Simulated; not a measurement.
# Y2Au2Ge2, r2SCAN: a self-consistent calculation at fixed positions

Program: an electronic-structure code (development build), plane waves with its own PAW datasets. The cell is a known structure type with other elements put in, at an estimated volume. It was generated, and needn't be a real material.

## Input

Lengths are in Å, energies in eV and positions fractional. Keys for the starting density, mixing and convergence are left out.

```yaml
crystal:
  lattice:
    - [4.386971, 0.0, 0.0]
    - [-2.193485, 3.799233, 0.0]
    - [0.0, 0.0, 8.02328]
  atoms:
    - { symbol: "Y", position: [0.0, 0.0, 0.0096] }
    - { symbol: "Y", position: [0.0, 0.0, 0.5096] }
    - { symbol: Au, position: [0.3333, 0.6667, 0.25] }
    - { symbol: Au, position: [0.6666, 0.3333, 0.75] }
    - { symbol: Ge, position: [0.3333, 0.6667, 0.7773] }
    - { symbol: Ge, position: [0.6666, 0.3333, 0.2773] }
kpoints:
  mp_grid: { grid: [5, 5, 3], shift: [0.0, 0.0, 0.5] }
magnetization:
  spin_polarized: false
scf:
  occupations: { method: fermi_dirac }
  lower_state_search: "off"
hamiltonian:
  pseudopotentials: { kind: paw }
  xc: r2scan
basis:
  ecutwfc: 500
```

## Result

- Free energy: -42657.6539 eV per cell, -7109.6090 eV per atom (its zero depends on the PAW datasets)
- Energy extrapolated to zero smearing: -42657.6227 eV per cell
- Valence electrons: 88
- k-points at the start of the run: 24
- Spin: not polarised

Electrons near each atom are the smooth valence density's integral over a sphere (radii in Å: Y 1.40, Au 1.40, Ge 1.40). The spheres may overlap, only waves up to 11 Å⁻¹ are summed, and the values aren't ionic charges.

| Atom | Electrons |
|---|---|
| Y 1 | 8.72 |
| Y 2 | 8.72 |
| Au 3 | 18.07 |
| Au 4 | 18.07 |
| Ge 5 | 13.17 |
| Ge 6 | 13.17 |

Long-wave Fourier components of the smooth valence density, as its integral over the cell times exp(-iG·r), in electrons:

| h k l | d, Å | Re | Im |
|---|---|---|---|
| 0 0 2 | 4.012 | -36.1 | 5.88 |
| 0 1 0 | 3.799 | -11.8 | 0.00 |
| 1 -1 0 | 3.799 | -11.9 | -0.01 |
| 1 0 0 | 3.799 | -11.9 | -0.01 |
| 0 1 1 | 3.434 | 4.79 | 3.14 |
| 0 1 -1 | 3.434 | -4.79 | 3.14 |
| 1 -1 1 | 3.434 | 4.79 | 3.14 |
| 1 -1 -1 | 3.434 | -4.79 | 3.14 |
| 1 0 1 | 3.434 | -4.79 | -3.14 |
| 1 0 -1 | 3.434 | 4.79 | -3.14 |
| 0 1 2 | 2.759 | 28.7 | -4.24 |
| 0 1 -2 | 2.759 | 28.7 | 4.24 |
| 1 0 2 | 2.759 | 28.7 | -4.24 |
| 1 0 -2 | 2.759 | 28.7 | 4.25 |

This state isn't known to be the ground state.
